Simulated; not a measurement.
# Al2As2, a composed functional: a self-consistent calculation at fixed positions

Program: an electronic-structure code (development build), plane waves with its own PAW datasets. The cell is a slab in vacuum. It was generated, and needn't be a real material.

## Input

Lengths are in Å, energies in eV and positions fractional. Keys for the starting density, mixing and convergence are left out.

```yaml
crystal:
  lattice:
    - [3.949792, 0.0, 0.0]
    - [1.996919, 3.248905, 0.0]
    - [0.0, 0.0, 14.828426]
  atoms:
    - { symbol: Al, position: [0.157079, 0.137461, 0.087441] }
    - { symbol: Al, position: [0.540612, 0.420871, 0.291399] }
    - { symbol: As, position: [0.493867, 0.437773, 0.132058] }
    - { symbol: As, position: [0.898962, 0.728088, 0.344243] }
kpoints:
  mp_grid: { grid: [5, 6, 1], shift: [0.5, 0.5, 0.0] }
magnetization:
  spin_polarized: false
scf:
  occupations: { method: gaussian, width: 0.1037 }
  lower_state_search: "off"
hamiltonian:
  pseudopotentials: { kind: paw }
  xc:
    exchange: { pbe: { weight: 1.0, kappa: 0.852, mu: 0.1485 } }
    correlation: { pbe: { weight: 1.0, beta: 0.0569 } }
basis:
  ecutwfc: 420
```

## Result

- Free energy: -10700.9036 eV per cell, -2675.2259 eV per atom (its zero depends on the PAW datasets)
- Energy extrapolated to zero smearing: -10700.9005 eV per cell
- Valence electrons: 36
- k-points at the start of the run: 15
- Spin: not polarised

Electrons near each atom are the smooth valence density's integral over a sphere (radii in Å: Al 1.40, As 1.40). The spheres may overlap, only waves up to 11 Å⁻¹ are summed, and the values aren't ionic charges.

| Atom | Electrons |
|---|---|
| Al 1 | 2.30 |
| Al 2 | 2.46 |
| As 3 | 14.50 |
| As 4 | 14.27 |

Long-wave Fourier components of the smooth valence density, as its integral over the cell times exp(-iG·r), in electrons:

| h k l | d, Å | Re | Im |
|---|---|---|---|
| 0 0 1 | 14.828 | 3.29 | -27.2 |
| 0 0 2 | 7.414 | -7.46 | -1.82 |
| 0 0 3 | 4.943 | 3.35 | -10.8 |
| 0 0 4 | 3.707 | -19.4 | -7.69 |
| 1 1 0 | 3.385 | 2.86 | 11.9 |
| 1 0 0 | 3.365 | -2.45 | 5.67 |
| 1 1 1 | 3.300 | 20.0 | -3.33 |
| 1 1 -1 | 3.300 | 0.96 | -0.28 |
| 1 0 1 | 3.282 | -6.73 | -3.12 |
| 1 0 -1 | 3.282 | -16.4 | -5.44 |
| 0 1 0 | 3.249 | -11.5 | 5.72 |
| 0 1 1 | 3.174 | -0.16 | -0.10 |
| 0 1 -1 | 3.174 | -10.5 | -17.4 |
| 1 1 2 | 3.079 | -1.63 | -19.1 |

This state isn't known to be the ground state.
